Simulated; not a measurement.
# Lu4Pr3O9, revPBE +U: a self-consistent calculation at fixed positions

Program: an electronic-structure code (development build), plane waves with its own PAW datasets. The cell is a known structure type with other elements put in, at an estimated volume. It was generated, and needn't be a real material.

## Input

Lengths are in Å, energies in eV and positions fractional. Keys for the starting density, mixing and convergence are left out.

```yaml
crystal:
  lattice:
    - [2.951484, 5.112117, 0.0]
    - [-2.951484, 5.112117, 0.0]
    - [0.0, -3.408078, 8.077179]
  atoms:
    - { symbol: Lu, position: [0.4373, 0.4373, 0.3119] }
    - { symbol: Pr, position: [0.0, 0.0, 0.0] }
    - { symbol: Lu, position: [0.868, 0.868, 0.604] }
    - { symbol: Pr, position: [0.1747, 0.1747, 0.5241] }
    - { symbol: Lu, position: [0.7331, 0.7331, 0.1993] }
    - { symbol: Lu, position: [0.3178, 0.3178, 0.9534] }
    - { symbol: Pr, position: [0.5868, 0.5868, 0.7604] }
    - { symbol: O, position: [0.146, 0.032, 0.771] }
    - { symbol: O, position: [0.593, 0.146, 0.771] }
    - { symbol: O, position: [0.032, 0.593, 0.771] }
    - { symbol: O, position: [0.112, 0.592, 0.417] }
    - { symbol: O, position: [0.713, 0.112, 0.417] }
    - { symbol: O, position: [0.592, 0.713, 0.417] }
    - { symbol: O, position: [0.056, 0.476, 0.108] }
    - { symbol: O, position: [0.576, 0.056, 0.108] }
    - { symbol: O, position: [0.476, 0.576, 0.108] }
kpoints:
  mp_grid: { grid: [4, 4, 3], shift: [0.5, 0.5, 0.5] }
magnetization:
  spin_polarized: false
scf:
  occupations: { method: fermi_dirac, width: 0.0252 }
hamiltonian:
  pseudopotentials: { kind: paw }
  xc: revpbe
  hubbard:
    projectors: all-electron-ortho-atomic
    sites: [{ species: Pr, l: f, u_eff: 7.4 }]
basis:
  ecutwfc: 420
```

## Result

- Free energy: -84922.3001 eV per cell, -5307.6438 eV per atom (its zero depends on the PAW datasets)
- Energy extrapolated to zero smearing: -84922.2911 eV per cell
- Valence electrons: 193
- k-points at the start of the run: 24
- Spin: not polarised

Electrons near each atom are the smooth valence density's integral over a sphere (radii in Å: Lu 1.40, Pr 1.40, O 0.95). The spheres may overlap, only waves up to 11 Å⁻¹ are summed, and the values aren't ionic charges.

| Atom | Electrons |
|---|---|
| Lu 1 | 23.49 |
| Pr 2 | 10.36 |
| Lu 3 | 23.35 |
| Pr 4 | 10.28 |
| Lu 5 | 23.70 |
| Lu 6 | 23.56 |
| Pr 7 | 10.35 |
| O 8 | 5.69 |
| O 9 | 5.69 |
| O 10 | 5.69 |
| O 11 | 5.72 |
| O 12 | 5.72 |
| O 13 | 5.72 |
| O 14 | 5.81 |
| O 15 | 5.81 |
| O 16 | 5.81 |

Eigenvalues of the Hubbard occupation matrices (for one spin):

- Pr 2 4f: 0.01 0.01 0.01 0.01 0.01 0.01 0.99
- Pr 4 4f: 0.01 0.01 0.01 0.01 0.01 0.01 0.99
- Pr 7 4f: 0.00 0.00 0.01 0.01 0.01 0.01 0.99

Long-wave Fourier components of the smooth valence density, as its integral over the cell times exp(-iG·r), in electrons:

| h k l | d, Å | Re | Im |
|---|---|---|---|
| 0 0 1 | 8.077 | 3.85 | -12.4 |
| 0 1 0 | 5.002 | -13.5 | 8.09 |
| 1 0 0 | 5.002 | -13.5 | 8.09 |
| 1 1 -1 | 5.002 | -13.5 | -8.09 |
| 0 1 -1 | 4.710 | -20.2 | -44.9 |
| 1 0 -1 | 4.710 | -20.2 | -44.8 |
| 1 1 0 | 4.710 | -20.2 | 44.8 |
| 0 0 2 | 4.039 | -4.93 | -4.96 |
| 0 1 1 | 3.907 | -0.81 | 9.09 |
| 1 0 1 | 3.907 | -0.80 | 9.08 |
| 1 1 -2 | 3.907 | -0.81 | -9.08 |
| 0 1 -2 | 3.517 | -12.5 | -0.56 |
| 1 0 -2 | 3.517 | -12.5 | -0.56 |
| 1 1 1 | 3.517 | -12.5 | 0.56 |

This state isn't known to be the ground state.
